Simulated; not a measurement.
# S4Cl4Mn2, r2SCAN: a self-consistent calculation at fixed positions

Program: an electronic-structure code (development build), plane waves with its own PAW datasets. The cell is a known structure type with other elements put in, then strained and with its atoms displaced. It was generated, and needn't be a real material.

## Input

Lengths are in Å, energies in eV and positions fractional. Keys for the starting density, mixing and convergence are left out.

```yaml
crystal:
  lattice:
    - [-0.639556, 0.169821, 6.342256]
    - [-0.379792, -5.58552, 3.013017]
    - [6.082194, 0.152971, 3.301576]
  atoms:
    - { symbol: S, position: [0.84945, 0.989011, 0.309229] }
    - { symbol: S, position: [0.134407, 0.994437, 0.667899] }
    - { symbol: Cl, position: [0.405066, 0.577718, 0.240915] }
    - { symbol: Cl, position: [0.974854, 0.586063, 0.777093] }
    - { symbol: Cl, position: [0.555034, 0.391937, 0.777997] }
    - { symbol: Cl, position: [0.002055, 0.40328, 0.237114] }
    - { symbol: Mn, position: [0.141013, 0.733824, 0.007611] }
    - { symbol: Mn, position: [0.864128, 0.23488, 0.002371] }
    - { symbol: S, position: [0.654585, 0.99511, 0.131045] }
    - { symbol: S, position: [0.326118, 0.99157, 0.881403] }
kpoints:
  mp_grid: { grid: [4, 3, 3], shift: [0.0, 0.5, 0.5] }
magnetization:
  spin_polarized: false
scf:
  occupations: { method: fermi_dirac }
  lower_state_search: "off"
hamiltonian:
  pseudopotentials: { kind: paw }
  xc: r2scan
total_charge: 1
basis:
  ecutwfc: 500
```

## Result

- Free energy: -15770.4598 eV per cell, -1577.0460 eV per atom (its zero depends on the PAW datasets)
- Energy extrapolated to zero smearing: -15770.2702 eV per cell
- Valence electrons: 81
- k-points at the start of the run: 19
- Spin: not polarised

Electrons near each atom are the smooth valence density's integral over a sphere (radii in Å: S 1.32, Cl 1.28, Mn 1.40). The spheres may overlap, only waves up to 11 Å⁻¹ are summed, and the values aren't ionic charges.

| Atom | Electrons |
|---|---|
| S 1 | 5.25 |
| S 2 | 4.98 |
| Cl 3 | 6.05 |
| Cl 4 | 6.04 |
| Cl 5 | 6.05 |
| Cl 6 | 6.05 |
| Mn 7 | 14.18 |
| Mn 8 | 14.19 |
| S 9 | 5.23 |
| S 10 | 5.09 |

Long-wave Fourier components of the smooth valence density, as its integral over the cell times exp(-iG·r), in electrons:

| h k l | d, Å | Re | Im |
|---|---|---|---|
| 0 0 1 | 6.381 | 32.6 | -1.52 |
| 0 1 0 | 5.663 | -1.06 | -0.39 |
| 1 0 0 | 5.301 | 19.0 | -0.73 |
| 1 1 0 | 5.134 | 21.4 | 3.03 |
| 1 0 1 | 5.072 | 16.5 | -0.65 |
| 1 1 1 | 4.842 | 19.4 | 1.43 |
| 0 1 -1 | 4.292 | -0.21 | -0.20 |
| 0 1 1 | 4.182 | 0.83 | -0.10 |
| 1 0 -1 | 3.504 | 7.40 | 0.53 |
| 1 1 -1 | 3.485 | 9.62 | 1.87 |
| 1 0 2 | 3.310 | 11.0 | -2.14 |
| 1 -1 0 | 3.234 | -17.6 | 1.74 |
| 1 1 2 | 3.219 | 14.4 | -1.62 |
| 1 -1 1 | 3.204 | -1.65 | 2.33 |

This state isn't known to be the ground state.
